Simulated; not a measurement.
# K2OsBr6, PBE: a self-consistent calculation at fixed positions

Program: an electronic-structure code (development build), plane waves with its own PAW datasets. The cell is strained, with displaced atoms. It was generated, and needn't be a real material.

## Input

Lengths are in Å, energies in eV and positions fractional. Keys for the starting density, mixing and convergence are left out.

```yaml
crystal:
  lattice:
    - [0.037467, 5.122751, 4.971855]
    - [5.073689, 0.023497, 4.985825]
    - [5.043372, 5.106405, 0.053814]
  atoms:
    - { symbol: K, position: [0.28993, 0.251395, 0.238816] }
    - { symbol: K, position: [0.747742, 0.777562, 0.73378] }
    - { symbol: Os, position: [0.057746, 0.956924, 0.985026] }
    - { symbol: Br, position: [0.709964, 0.264487, 0.24777] }
    - { symbol: Br, position: [0.240194, 0.81328, 0.226293] }
    - { symbol: Br, position: [0.19971, 0.748372, 0.807234] }
    - { symbol: Br, position: [0.757191, 0.252103, 0.770027] }
    - { symbol: Br, position: [0.197078, 0.28594, 0.729091] }
    - { symbol: Br, position: [0.725647, 0.746052, 0.242979] }
kpoints:
  mp_grid: { grid: [3, 3, 3], shift: [0.0, 0.0, 0.0] }
magnetization:
  spin_polarized: false
scf:
  occupations: { method: fermi_dirac }
  lower_state_search: "off"
hamiltonian:
  pseudopotentials: { kind: paw }
  xc: pbe
basis:
  ecutwfc: 420
```

## Result

- Free energy: -31162.8571 eV per cell, -3462.5397 eV per atom (its zero depends on the PAW datasets)
- Energy extrapolated to zero smearing: -31162.7333 eV per cell
- Valence electrons: 76
- k-points at the start of the run: 14
- Spin: not polarised

Electrons near each atom are the smooth valence density's integral over a sphere (radii in Å: K 1.40, Os 1.40, Br 1.40). The spheres may overlap, only waves up to 11 Å⁻¹ are summed, and the values aren't ionic charges.

| Atom | Electrons |
|---|---|
| K 1 | 7.83 |
| K 2 | 7.80 |
| Os 3 | 15.41 |
| Br 4 | 6.06 |
| Br 5 | 6.34 |
| Br 6 | 6.84 |
| Br 7 | 6.09 |
| Br 8 | 6.16 |
| Br 9 | 6.05 |

Long-wave Fourier components of the smooth valence density, as its integral over the cell times exp(-iG·r), in electrons:

| h k l | d, Å | Re | Im |
|---|---|---|---|
| 1 1 1 | 5.853 | 15.7 | -0.02 |
| 0 1 0 | 5.817 | 14.3 | 2.93 |
| 1 0 0 | 5.794 | 12.5 | -3.84 |
| 0 0 1 | 5.769 | 16.2 | 0.71 |
| 1 0 1 | 5.103 | 8.22 | 1.29 |
| 0 1 1 | 5.039 | 8.46 | 4.71 |
| 1 1 0 | 4.952 | 8.62 | 0.74 |
| 1 1 2 | 3.588 | 14.6 | 4.93 |
| 1 -1 0 | 3.583 | 12.3 | -8.18 |
| 2 1 1 | 3.568 | 13.7 | -5.99 |
| 1 2 1 | 3.556 | 13.3 | -3.49 |
| 0 1 -1 | 3.539 | 14.5 | 3.67 |
| 1 0 -1 | 3.508 | 13.9 | -11.3 |
| 2 1 2 | 3.077 | 7.88 | -1.15 |

This state isn't known to be the ground state.
